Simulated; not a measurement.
# Si8Sr4, r2SCAN: a self-consistent calculation at fixed positions

Program: an electronic-structure code (development build), plane waves with its own PAW datasets. The cell matches entry 1542132 of the Crystallography Open Database, at 1.014 times its volume per atom.

## Input

Lengths are in Å, energies in eV and positions fractional. Keys for the starting density, mixing and convergence are left out.

```yaml
crystal:
  lattice:
    - [6.565996, 0.0, 0.0]
    - [0.0, 6.565996, 0.0]
    - [0.0, 0.0, 6.565996]
  atoms:
    - { symbol: Si, position: [0.088, 0.088, 0.088] }
    - { symbol: Si, position: [0.162, 0.838, 0.338] }
    - { symbol: Si, position: [0.412, 0.912, 0.588] }
    - { symbol: Si, position: [0.338, 0.162, 0.838] }
    - { symbol: Si, position: [0.588, 0.412, 0.912] }
    - { symbol: Si, position: [0.662, 0.662, 0.662] }
    - { symbol: Si, position: [0.912, 0.588, 0.412] }
    - { symbol: Si, position: [0.838, 0.338, 0.162] }
    - { symbol: Sr, position: [0.375, 0.375, 0.375] }
    - { symbol: Sr, position: [0.875, 0.125, 0.625] }
    - { symbol: Sr, position: [0.125, 0.625, 0.875] }
    - { symbol: Sr, position: [0.625, 0.875, 0.125] }
kpoints:
  mp_grid: { grid: [3, 3, 3], shift: [0.5, 0.5, 0.5] }
magnetization:
  spin_polarized: false
scf:
  occupations: { method: methfessel_paxton, width: 0.0153 }
  lower_state_search: "off"
hamiltonian:
  pseudopotentials: { kind: paw }
  xc: r2scan
basis:
  ecutwfc: 500
```

## Result

- Free energy: -19337.8993 eV per cell, -1611.4916 eV per atom (its zero depends on the PAW datasets)
- Energy extrapolated to zero smearing: -19337.8993 eV per cell
- Valence electrons: 72
- k-points at the start of the run: 4
- Spin: not polarised

Electrons near each atom are the smooth valence density's integral over a sphere (radii in Å: Si 1.40, Sr 1.40). The spheres may overlap, only waves up to 11 Å⁻¹ are summed, and the values aren't ionic charges.

| Atom | Electrons |
|---|---|
| Si 1 | 3.48 |
| Si 2 | 3.48 |
| Si 3 | 3.48 |
| Si 4 | 3.48 |
| Si 5 | 3.48 |
| Si 6 | 3.48 |
| Si 7 | 3.48 |
| Si 8 | 3.48 |
| Sr 9 | 8.03 |
| Sr 10 | 8.03 |
| Sr 11 | 8.03 |
| Sr 12 | 8.03 |

Long-wave Fourier components of the smooth valence density, as the integral over the cell of the density times exp(-iG·r), in electrons:

| h k l | d, Å | Re | Im |
|---|---|---|---|
| 0 1 1 | 4.643 | 0.00 | 5.06 |
| 0 1 -1 | 4.643 | 0.00 | 5.06 |
| 1 0 1 | 4.643 | 0.00 | 5.06 |
| 1 0 -1 | 4.643 | 0.00 | -5.06 |
| 1 1 0 | 4.643 | 0.00 | 5.06 |
| 1 -1 0 | 4.643 | 0.00 | 5.06 |
| 1 1 1 | 3.791 | -4.60 | 4.60 |
| 1 1 -1 | 3.791 | -4.60 | -4.60 |
| 1 -1 1 | 3.791 | -4.60 | -4.60 |
| 1 -1 -1 | 3.791 | -4.60 | 4.60 |
| 0 1 2 | 2.936 | 0.00 | -13.8 |
| 0 1 -2 | 2.936 | 0.00 | 13.8 |
| 0 2 1 | 2.936 | 13.8 | 0.00 |
| 0 2 -1 | 2.936 | -13.8 | 0.00 |

This state isn't known to be the ground state.
